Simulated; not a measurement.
# Pt4Sb4Fe4, PBE: a self-consistent calculation at fixed positions

Program: an electronic-structure code (development build), plane waves with its own PAW datasets. The cell is disordered. It was generated, and needn't be a real material.

## Input

Lengths are in Å, energies in eV and positions fractional. Keys for the starting density, mixing and convergence are left out.

```yaml
crystal:
  lattice:
    - [5.092143, 0.192826, -1.385087]
    - [1.529937, 7.349168, -1.413338]
    - [-0.059757, -0.657691, 7.842645]
  atoms:
    - { symbol: Pt, position: [0.692006, 0.727128, 0.180553] }
    - { symbol: Pt, position: [0.282935, 0.207089, 0.700276] }
    - { symbol: Pt, position: [0.997281, 0.552502, 0.89555] }
    - { symbol: Pt, position: [0.915106, 0.285108, 0.367279] }
    - { symbol: Sb, position: [0.538789, 0.867799, 0.842477] }
    - { symbol: Sb, position: [0.484428, 0.109508, 0.364377] }
    - { symbol: Sb, position: [0.098685, 0.926666, 0.06762] }
    - { symbol: Sb, position: [0.754242, 0.291616, 0.981286] }
    - { symbol: Fe, position: [0.911344, 0.978609, 0.697066] }
    - { symbol: Fe, position: [0.225941, 0.848734, 0.427826] }
    - { symbol: Fe, position: [0.538539, 0.461072, 0.616834] }
    - { symbol: Fe, position: [0.382778, 0.482392, 0.222238] }
kpoints:
  mp_grid: { grid: [4, 3, 3], shift: [0.0, 0.0, 0.0] }
magnetization:
  spin_polarized: false
scf:
  occupations: { method: fermi_dirac }
  lower_state_search: "off"
hamiltonian:
  pseudopotentials: { kind: paw }
  xc: pbe
basis:
  ecutwfc: 420
```

## Result

- Free energy: -93939.6705 eV per cell, -7828.3059 eV per atom (its zero depends on the PAW datasets)
- Energy extrapolated to zero smearing: -93939.1310 eV per cell
- Valence electrons: 196
- k-points at the start of the run: 19
- Spin: not polarised

Electrons near each atom are the smooth valence density's integral over a sphere (radii in Å: Pt 1.40, Sb 1.40, Fe 1.40). The spheres may overlap, only waves up to 11 Å⁻¹ are summed, and the values aren't ionic charges.

| Atom | Electrons |
|---|---|
| Pt 1 | 16.67 |
| Pt 2 | 16.72 |
| Pt 3 | 16.71 |
| Pt 4 | 16.70 |
| Sb 5 | 12.96 |
| Sb 6 | 12.97 |
| Sb 7 | 12.99 |
| Sb 8 | 12.92 |
| Fe 9 | 15.08 |
| Fe 10 | 15.02 |
| Fe 11 | 14.96 |
| Fe 12 | 15.01 |

Long-wave Fourier components of the smooth valence density, as its integral over the cell times exp(-iG·r), in electrons:

| h k l | d, Å | Re | Im |
|---|---|---|---|
| 0 0 1 | 7.411 | 1.06 | -1.36 |
| 0 1 0 | 7.182 | 4.89 | -6.92 |
| 0 1 -1 | 5.790 | -18.6 | 11.0 |
| 1 0 0 | 4.957 | -4.05 | 1.47 |
| 0 1 1 | 4.695 | -2.38 | 26.8 |
| 1 1 -1 | 4.637 | -5.78 | 15.1 |
| 1 0 -1 | 4.600 | 14.9 | 10.6 |
| 1 1 0 | 4.579 | 12.5 | -9.46 |
| 1 0 1 | 3.765 | 12.0 | 24.5 |
| 1 -1 0 | 3.715 | 9.60 | -9.95 |
| 0 0 2 | 3.705 | -18.0 | 7.47 |
| 0 1 -2 | 3.611 | -5.04 | -4.75 |
| 0 2 0 | 3.591 | 5.36 | 24.4 |
| 0 2 -1 | 3.530 | 3.09 | -18.1 |

This state isn't known to be the ground state.
